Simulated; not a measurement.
# TeClS2Cu3, r2SCAN: a self-consistent calculation at fixed positions

Program: an electronic-structure code (development build), plane waves with its own PAW datasets. The cell is a crystal's, with a point defect. It was generated, and needn't be a real material.

## Input

Lengths are in Å, energies in eV and positions fractional. Keys for the starting density, mixing and convergence are left out.

```yaml
crystal:
  lattice:
    - [3.626648, 2.08638, 3.528495]
    - [-3.677565, 2.116101, 3.564332]
    - [0.00028, -4.114488, 3.492482]
  atoms:
    - { symbol: Te, position: [0.25274, 0.222813, 0.283202] }
    - { symbol: Cl, position: [0.548554, 0.59116, 0.577174] }
    - { symbol: S, position: [0.989712, 0.988284, 0.460152] }
    - { symbol: S, position: [0.50392, 0.972733, 0.940165] }
    - { symbol: Cu, position: [0.755163, 0.215293, 0.767666] }
    - { symbol: Cu, position: [0.758301, 0.761017, 0.213963] }
    - { symbol: Cu, position: [0.176178, 0.763713, 0.754593] }
kpoints:
  mp_grid: { grid: [4, 4, 4], shift: [0.5, 0.0, 0.0] }
magnetization:
  spin_polarized: false
scf:
  occupations: { method: fermi_dirac }
  lower_state_search: "off"
hamiltonian:
  pseudopotentials: { kind: paw }
  xc: r2scan
total_charge: 2
basis:
  ecutwfc: 500
```

## Result

- Free energy: -29795.9248 eV per cell, -4256.5607 eV per atom (its zero depends on the PAW datasets)
- Energy extrapolated to zero smearing: -29795.8499 eV per cell
- Valence electrons: 90
- k-points at the start of the run: 32
- Spin: not polarised

Electrons near each atom are the smooth valence density's integral over a sphere (radii in Å: Te 1.40, Cl 1.28, S 1.32, Cu 1.40). The spheres may overlap, only waves up to 11 Å⁻¹ are summed, and the values aren't ionic charges.

| Atom | Electrons |
|---|---|
| Te 1 | 14.01 |
| Cl 2 | 6.20 |
| S 3 | 5.58 |
| S 4 | 5.28 |
| Cu 5 | 18.42 |
| Cu 6 | 18.21 |
| Cu 7 | 18.27 |

Long-wave Fourier components of the smooth valence density, as its integral over the cell times exp(-iG·r), in electrons:

| h k l | d, Å | Re | Im |
|---|---|---|---|
| 0 1 0 | 5.467 | 13.1 | 8.84 |
| 1 0 0 | 5.398 | 3.38 | 8.08 |
| 0 0 1 | 5.320 | -1.62 | 7.95 |
| 1 1 0 | 4.063 | 6.66 | 5.48 |
| 0 1 1 | 4.045 | 6.60 | 3.18 |
| 1 0 1 | 4.024 | -0.34 | 8.63 |
| 1 -1 0 | 3.652 | 2.04 | -4.20 |
| 0 1 -1 | 3.616 | 0.14 | 2.02 |
| 1 0 -1 | 3.591 | -4.81 | 2.91 |
| 1 1 1 | 3.528 | -14.3 | 57.1 |
| 1 -1 1 | 3.014 | -6.23 | -49.1 |
| 1 -1 -1 | 3.008 | -10.4 | 49.7 |
| 1 1 -1 | 2.995 | 0.04 | -47.3 |
| 0 2 0 | 2.733 | -42.7 | -6.17 |

This state isn't known to be the ground state.
